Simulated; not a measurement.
# S4In2Cd, r2SCAN: a self-consistent calculation at fixed positions

Program: an electronic-structure code (development build), plane waves with its own PAW datasets. The cell is a known structure type with other elements put in, then strained and with its atoms displaced. It was generated, and needn't be a real material.

## Input

Lengths are in Å, energies in eV and positions fractional. Keys for the starting density, mixing and convergence are left out.

```yaml
crystal:
  lattice:
    - [4.070172, 0.012878, 0.065445]
    - [-2.023933, 3.487504, -0.039628]
    - [0.212718, -0.025919, 12.900436]
  atoms:
    - { symbol: S, position: [0.994557, 0.000484, 0.340912] }
    - { symbol: S, position: [0.333142, 0.663374, 0.102074] }
    - { symbol: In, position: [0.32993, 0.662686, 0.281955] }
    - { symbol: In, position: [0.337642, 0.66669, 0.804111] }
    - { symbol: Cd, position: [0.99443, 0.998657, 0.535222] }
    - { symbol: S, position: [0.664369, 0.322203, 0.920805] }
    - { symbol: S, position: [0.334215, 0.660504, 0.610252] }
kpoints:
  mp_grid: { grid: [5, 5, 2], shift: [0.0, 0.0, 0.5] }
magnetization:
  spin_polarized: false
scf:
  occupations: { method: methfessel_paxton, width: 0.0276 }
  lower_state_search: "off"
hamiltonian:
  pseudopotentials: { kind: paw }
  xc: r2scan
basis:
  ecutwfc: 500
```

## Result

- Free energy: -23116.8875 eV per cell, -3302.4125 eV per atom (its zero depends on the PAW datasets)
- Energy extrapolated to zero smearing: -23116.8875 eV per cell
- Valence electrons: 70
- k-points at the start of the run: 25
- Spin: not polarised

Electrons near each atom are the smooth valence density's integral over a sphere (radii in Å: S 1.32, In 1.40, Cd 1.40). The spheres may overlap, only waves up to 11 Å⁻¹ are summed, and the values aren't ionic charges.

| Atom | Electrons |
|---|---|
| S 1 | 5.49 |
| S 2 | 5.14 |
| In 3 | 11.64 |
| In 4 | 11.27 |
| Cd 5 | 18.78 |
| S 6 | 5.01 |
| S 7 | 5.42 |

Long-wave Fourier components of the smooth valence density, as the integral over the cell of the density times exp(-iG·r), in electrons:

| h k l | d, Å | Re | Im |
|---|---|---|---|
| 0 0 1 | 12.895 | -15.0 | 1.90 |
| 0 0 2 | 6.448 | 0.40 | 2.43 |
| 0 0 3 | 4.298 | -10.8 | 15.8 |
| 1 0 0 | 3.526 | 4.59 | -17.0 |
| 1 -1 0 | 3.506 | 4.94 | 18.4 |
| 0 1 0 | 3.494 | 4.54 | 17.3 |
| 1 0 1 | 3.424 | -19.7 | 0.28 |
| 1 -1 1 | 3.409 | -16.6 | -1.83 |
| 1 0 -1 | 3.379 | -16.1 | 1.43 |
| 0 1 -1 | 3.376 | -18.9 | -1.56 |
| 0 1 1 | 3.369 | -16.0 | -1.48 |
| 1 -1 -1 | 3.358 | -19.1 | -1.66 |
| 0 0 4 | 3.224 | 7.34 | -26.7 |
| 1 0 2 | 3.128 | 16.8 | 6.19 |

This state isn't known to be the ground state.
